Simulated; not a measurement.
# N2NbZrCr2, PBE0: a self-consistent calculation at fixed positions

Program: an electronic-structure code (development build), plane waves with its own PAW datasets. The cell is a crystal's, with a point defect. It was generated, and needn't be a real material.

## Input

Lengths are in Å, energies in eV and positions fractional. Keys for the starting density, mixing and convergence are left out.

```yaml
crystal:
  lattice:
    - [2.973499, -0.056595, 0.082524]
    - [-0.056595, 3.084286, -0.022721]
    - [0.200835, -0.055295, 7.132351]
  atoms:
    - { symbol: "N", position: [0.040534, 0.512245, 0.357069] }
    - { symbol: "N", position: [0.529323, 0.002967, 0.632564] }
    - { symbol: Nb, position: [0.035036, 0.524426, 0.671468] }
    - { symbol: Zr, position: [0.561371, 0.051771, 0.310955] }
    - { symbol: Cr, position: [0.973351, 0.519838, 0.080295] }
    - { symbol: Cr, position: [0.506129, 0.967068, 0.926288] }
kpoints:
  mp_grid: { grid: [4, 4, 2], shift: [0, 0, 0] }
magnetization:
  spin_polarized: false
scf:
  occupations: { method: fermi_dirac }
hamiltonian:
  pseudopotentials: { kind: paw }
  xc: pbe0
basis:
  ecutwfc: 420
```

## Result

The hybrid ran on the mesh above. Its free energy and density were then corrected to a 6×6×3 mesh, by adding the change that a PBE run showed between the two meshes.

- Free energy: -16263.8250 eV per cell, -2710.6375 eV per atom (its zero depends on the PAW datasets)
- Valence electrons: 63
- k-points at the start of the run: 20
- Spin: not polarised

Electrons near each atom are the smooth valence density's integral over a sphere (radii in Å: N 1.02, Nb 1.40, Zr 1.40, Cr 1.40). The spheres may overlap, only waves up to 11 Å⁻¹ are summed, and the values aren't ionic charges.

| Atom | Electrons |
|---|---|
| N 1 | 5.24 |
| N 2 | 5.14 |
| Nb 3 | 11.72 |
| Zr 4 | 10.83 |
| Cr 5 | 14.30 |
| Cr 6 | 14.07 |

Long-wave Fourier components of the smooth valence density, as its integral over the cell times exp(-iG·r), in electrons:

| h k l | d, Å | Re | Im |
|---|---|---|---|
| 0 0 1 | 7.123 | 7.63 | -0.32 |
| 0 0 2 | 3.562 | 1.12 | -2.26 |
| 0 1 0 | 3.082 | -1.19 | 2.49 |
| 1 0 0 | 2.969 | 0.90 | 2.48 |
| 0 1 -1 | 2.843 | 3.48 | -0.05 |
| 0 1 1 | 2.815 | -1.68 | 5.59 |
| 1 0 1 | 2.796 | 1.55 | -1.34 |
| 1 0 -1 | 2.688 | -3.49 | 4.61 |
| 0 0 3 | 2.374 | 15.3 | 1.56 |
| 0 1 -2 | 2.347 | -0.27 | -11.9 |
| 1 0 2 | 2.345 | -0.67 | -13.6 |
| 0 1 2 | 2.315 | 1.42 | 15.7 |
| 1 0 -2 | 2.221 | -0.76 | 13.6 |
| 1 -1 0 | 2.179 | -26.6 | 1.02 |

This state isn't known to be the ground state.
